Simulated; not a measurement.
# MnO2H2, PBE0: a self-consistent calculation at fixed positions

Program: an electronic-structure code (development build), plane waves with its own PAW datasets. The cell is strained, with displaced atoms. It was generated, and needn't be a real material.

## Input

Lengths are in Å, energies in eV and positions fractional. Keys for the starting density, mixing and convergence are left out.

```yaml
crystal:
  lattice:
    - [1.61904, 2.860312, 0.009749]
    - [-1.621847, 2.861932, 0.014277]
    - [-0.006241, 0.019121, 4.49657]
  atoms:
    - { symbol: Mn, position: [0.006072, 0.991771, 0.985473], spin: 4.5 }
    - { symbol: O, position: [0.320447, 0.342289, 0.228009] }
    - { symbol: O, position: [0.652326, 0.700096, 0.760568] }
    - { symbol: H, position: [0.339808, 0.327535, 0.427948] }
    - { symbol: H, position: [0.642276, 0.665411, 0.544089] }
kpoints:
  mp_grid: { grid: [6, 6, 4], shift: [0, 0, 0] }
magnetization:
  spin_polarized: true
scf:
  occupations: { method: fermi_dirac }
hamiltonian:
  pseudopotentials: { kind: paw }
  xc: pbe0
basis:
  ecutwfc: 420
```

## Result

- Free energy: -5066.3876 eV per cell, -1013.2775 eV per atom (its zero depends on the PAW datasets)
- Energy extrapolated to zero smearing: -5066.3876 eV per cell
- Valence electrons: 29
- k-points at the start of the run: 76
- Spin: collinear
- Total spin moment of the cell: about 5.0 μB

Electrons near each atom are the smooth valence density's integral over a sphere (radii in Å: Mn 1.40, O 0.95, H 0.66). The spheres may overlap, only waves up to 11 Å⁻¹ are summed, and the values aren't ionic charges. The spin moments are the program's own, from other spheres that don't overlap.

| Atom | Electrons | Spin moment, μB |
|---|---|---|
| Mn 1 | 14.22 | 4.19 |
| O 2 | 5.97 | 0.04 |
| O 3 | 5.91 | 0.04 |
| H 4 | 1.26 | 0.00 |
| H 5 | 1.02 | 0.00 |

Long-wave Fourier components of the smooth valence density, as its integral over the cell times exp(-iG·r), in electrons:

| h k l | d, Å | Re | Im |
|---|---|---|---|
| 0 0 1 | 4.496 | 12.1 | 1.03 |
| 1 1 0 | 2.861 | 4.70 | 0.36 |
| 0 1 0 | 2.821 | 5.77 | 0.99 |
| 1 0 0 | 2.819 | 5.04 | -0.81 |
| 1 1 1 | 2.423 | 15.5 | 0.97 |
| 1 1 -1 | 2.405 | 2.30 | -0.17 |
| 0 1 1 | 2.397 | 1.82 | 1.99 |
| 1 0 1 | 2.390 | 2.24 | -0.32 |
| 1 0 -1 | 2.386 | 15.7 | -0.87 |
| 0 1 -1 | 2.383 | 15.9 | -1.49 |
| 0 0 2 | 2.248 | 1.83 | 1.14 |
| 1 1 2 | 1.775 | 9.75 | 1.26 |
| 0 1 2 | 1.764 | 7.90 | 1.50 |
| 1 1 -2 | 1.760 | 8.70 | -1.38 |

This state isn't known to be the ground state.
